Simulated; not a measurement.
# Tb2Rh4B4, PBE: a self-consistent calculation at fixed positions

Program: an electronic-structure code (development build), plane waves with its own PAW datasets. The cell is a known structure type with other elements put in, at an estimated volume. It was generated, and needn't be a real material.

## Input

Lengths are in Å, energies in eV and positions fractional. Keys for the starting density, mixing and convergence are left out.

```yaml
crystal:
  lattice:
    - [3.77553526, 3.77553526, 0.0]
    - [5.66330339, 1.88776813, -4.72320016]
    - [1.88776813, 5.66330339, -4.72320016]
  atoms:
    - { symbol: Tb, position: [0.0, 0.0, 0.0], spin: 6.0 }
    - { symbol: Tb, position: [0.5, 0.5, 0.5], spin: -6.0 }
    - { symbol: Rh, position: [0.25, 0.0, 0.5], spin: 1.0 }
    - { symbol: Rh, position: [0.75, 0.5, 0.0], spin: -1.0 }
    - { symbol: Rh, position: [0.25, 0.5, 0.0], spin: 1.0 }
    - { symbol: Rh, position: [0.75, 0.0, 0.5], spin: -1.0 }
    - { symbol: B, position: [0.266, 0.117, 0.117] }
    - { symbol: B, position: [0.766, 0.617, 0.617] }
    - { symbol: B, position: [0.234, 0.383, 0.383] }
    - { symbol: B, position: [0.734, 0.883, 0.883] }
kpoints:
  mp_grid: { grid: [5, 4, 4], shift: [0.5, 0.5, 0.5] }
magnetization:
  spin_polarized: true
scf:
  occupations: { method: fermi_dirac }
hamiltonian:
  pseudopotentials: { kind: paw }
  xc: pbe
basis:
  ecutwfc: 420
```

## Result

- Free energy: -46128.8045 eV per cell, -4612.8805 eV per atom (its zero depends on the PAW datasets)
- Energy extrapolated to zero smearing: -46128.5804 eV per cell
- Valence electrons: 118
- k-points at the start of the run: 26
- Spin: collinear
- Total spin moment of the cell: about 0.0 μB

Electrons near each atom are the smooth valence density's integral over a sphere (radii in Å: Tb 1.40, Rh 1.40, B 1.15). The spheres may overlap, only waves up to 11 Å⁻¹ are summed, and the values aren't ionic charges. The spin moments are the program's own, from other spheres that don't overlap.

| Atom | Electrons | Spin moment, μB |
|---|---|---|
| Tb 1 | 16.81 | 5.92 |
| Tb 2 | 16.81 | -5.92 |
| Rh 3 | 16.61 | 0.00 |
| Rh 4 | 16.61 | 0.00 |
| Rh 5 | 16.61 | 0.00 |
| Rh 6 | 16.61 | 0.00 |
| B 7 | 2.76 | 0.00 |
| B 8 | 2.76 | 0.00 |
| B 9 | 2.76 | 0.00 |
| B 10 | 2.76 | 0.00 |

Long-wave Fourier components of the smooth valence density, as its integral over the cell times exp(-iG·r), in electrons:

| h k l | d, Å | Re | Im |
|---|---|---|---|
| 0 1 1 | 4.723 | -24.9 | 0.00 |
| 1 0 1 | 3.506 | 20.7 | 0.00 |
| 1 1 2 | 3.506 | 20.7 | 0.00 |
| 1 1 0 | 3.506 | 20.7 | 0.00 |
| 1 2 1 | 3.506 | 20.7 | 0.00 |
| 0 1 -1 | 2.670 | -13.1 | 0.00 |
| 2 2 2 | 2.670 | -13.1 | 0.00 |
| 1 0 -1 | 2.418 | 21.0 | 0.00 |
| 1 2 3 | 2.418 | 21.0 | 0.00 |
| 1 -1 0 | 2.418 | 21.0 | 0.00 |
| 1 3 2 | 2.418 | 21.0 | 0.00 |
| 0 2 2 | 2.362 | 48.4 | 0.00 |
| 0 0 2 | 2.324 | 51.2 | 0.00 |
| 0 2 0 | 2.324 | 51.2 | 0.00 |

This state isn't known to be the ground state. An open f shell has many self-consistent states, and a run often ends in a higher one.
